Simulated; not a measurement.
# PbVO3Ir, r2SCAN: a self-consistent calculation at fixed positions

Program: an electronic-structure code (development build), plane waves with its own PAW datasets. The cell is a crystal's, with a point defect. It was generated, and needn't be a real material.

## Input

Lengths are in Å, energies in eV and positions fractional. Keys for the starting density, mixing and convergence are left out.

```yaml
crystal:
  lattice:
    - [3.995803, -0.0178, 0.05073]
    - [-0.0178, 3.912472, -0.0033]
    - [0.062602, -0.004072, 4.960892]
  atoms:
    - { symbol: Pb, position: [0.986409, 0.002102, 0.002597] }
    - { symbol: V, position: [0.492583, 0.554211, 0.572832] }
    - { symbol: O, position: [0.496061, 0.487001, 0.21236] }
    - { symbol: O, position: [0.510258, 0.980874, 0.688828] }
    - { symbol: O, position: [0.936925, 0.490045, 0.720244] }
    - { symbol: Ir, position: [0.040224, 0.87741, 0.467122] }
kpoints:
  mp_grid: { grid: [5, 5, 4], shift: [0.0, 0.5, 0.0] }
magnetization:
  spin_polarized: false
scf:
  occupations: { method: gaussian, width: 0.0132 }
  lower_state_search: "off"
hamiltonian:
  pseudopotentials: { kind: paw }
  xc: r2scan
basis:
  ecutwfc: 500
```

## Result

- Free energy: -28487.6429 eV per cell, -4747.9405 eV per atom (its zero depends on the PAW datasets)
- Energy extrapolated to zero smearing: -28487.6429 eV per cell
- Valence electrons: 62
- k-points at the start of the run: 51
- Spin: not polarised

Electrons near each atom are the smooth valence density's integral over a sphere (radii in Å: Pb 1.40, V 1.40, O 0.95, Ir 1.40). The spheres may overlap, only waves up to 11 Å⁻¹ are summed, and the values aren't ionic charges.

| Atom | Electrons |
|---|---|
| Pb 1 | 12.16 |
| V 2 | 13.50 |
| O 3 | 5.59 |
| O 4 | 5.77 |
| O 5 | 5.76 |
| Ir 6 | 16.50 |

Long-wave Fourier components of the smooth valence density, as its integral over the cell times exp(-iG·r), in electrons:

| h k l | d, Å | Re | Im |
|---|---|---|---|
| 0 0 1 | 4.960 | -14.2 | 6.54 |
| 1 0 0 | 3.995 | 6.33 | -0.57 |
| 0 1 0 | 3.912 | 3.99 | 11.6 |
| 1 0 1 | 3.150 | 2.80 | 1.59 |
| 0 1 -1 | 3.074 | 5.92 | -9.00 |
| 1 0 -1 | 3.073 | 7.73 | 4.58 |
| 0 1 1 | 3.070 | 5.34 | -10.8 |
| 1 -1 0 | 2.808 | 15.1 | -5.21 |
| 1 1 0 | 2.783 | 18.6 | 1.08 |
| 0 0 2 | 2.480 | 7.74 | -8.40 |
| 1 -1 1 | 2.463 | -3.25 | -4.17 |
| 1 1 1 | 2.444 | 0.06 | -10.2 |
| 1 -1 -1 | 2.424 | 1.19 | 13.3 |
| 1 1 -1 | 2.410 | -8.00 | 7.91 |

This state isn't known to be the ground state.
